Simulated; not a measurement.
# Ga2Cu, PBE: a self-consistent calculation at fixed positions

Program: an electronic-structure code (development build), plane waves with its own PAW datasets. The cell matches entry 1524302 of the Crystallography Open Database, at 1.003 times its volume per atom.

## Input

Lengths are in Å, energies in eV and positions fractional. Keys for the starting density, mixing and convergence are left out.

```yaml
crystal:
  lattice:
    - [2.832701, 0.0, 0.0]
    - [0.0, 2.832701, 0.0]
    - [0.0, 0.0, 5.844573]
  atoms:
    - { symbol: Ga, position: [0.5, 0.5, 0.295] }
    - { symbol: Ga, position: [0.5, 0.5, 0.705] }
    - { symbol: Cu, position: [0.0, 0.0, 0.0] }
kpoints:
  mp_grid: { grid: [6, 6, 3], shift: [0.0, 0.0, 0.5] }
magnetization:
  spin_polarized: false
scf:
  occupations: { method: fermi_dirac }
  lower_state_search: "off"
hamiltonian:
  pseudopotentials: { kind: paw }
  xc: pbe
basis:
  ecutwfc: 420
```

## Result

- Free energy: -14191.3724 eV per cell, -4730.4575 eV per atom (its zero depends on the PAW datasets)
- Energy extrapolated to zero smearing: -14191.3582 eV per cell
- Valence electrons: 45
- k-points at the start of the run: 20
- Spin: not polarised

Electrons near each atom are the smooth valence density's integral over a sphere (radii in Å: Ga 1.40, Cu 1.40). The spheres may overlap, only waves up to 11 Å⁻¹ are summed, and the values aren't ionic charges.

| Atom | Electrons |
|---|---|
| Ga 1 | 12.11 |
| Ga 2 | 12.11 |
| Cu 3 | 18.64 |

Long-wave Fourier components of the smooth valence density, as its integral over the cell times exp(-iG·r), in electrons:

| h k l | d, Å | Re | Im |
|---|---|---|---|
| 0 0 1 | 5.845 | 11.1 | 0.00 |
| 0 0 2 | 2.922 | -0.66 | 0.00 |
| 0 1 0 | 2.833 | -3.40 | 0.00 |
| 1 0 0 | 2.833 | -3.40 | 0.00 |
| 0 1 1 | 2.549 | 18.0 | 0.00 |
| 0 1 -1 | 2.549 | 18.0 | 0.00 |
| 1 0 1 | 2.549 | 18.0 | 0.00 |
| 1 0 -1 | 2.549 | 18.0 | 0.00 |
| 0 1 2 | 2.034 | 23.3 | 0.00 |
| 0 1 -2 | 2.034 | 23.3 | 0.00 |
| 1 0 2 | 2.034 | 23.3 | 0.00 |
| 1 0 -2 | 2.034 | 23.3 | 0.00 |
| 1 1 0 | 2.003 | 25.2 | 0.00 |
| 1 -1 0 | 2.003 | 25.2 | 0.00 |

This state isn't known to be the ground state.
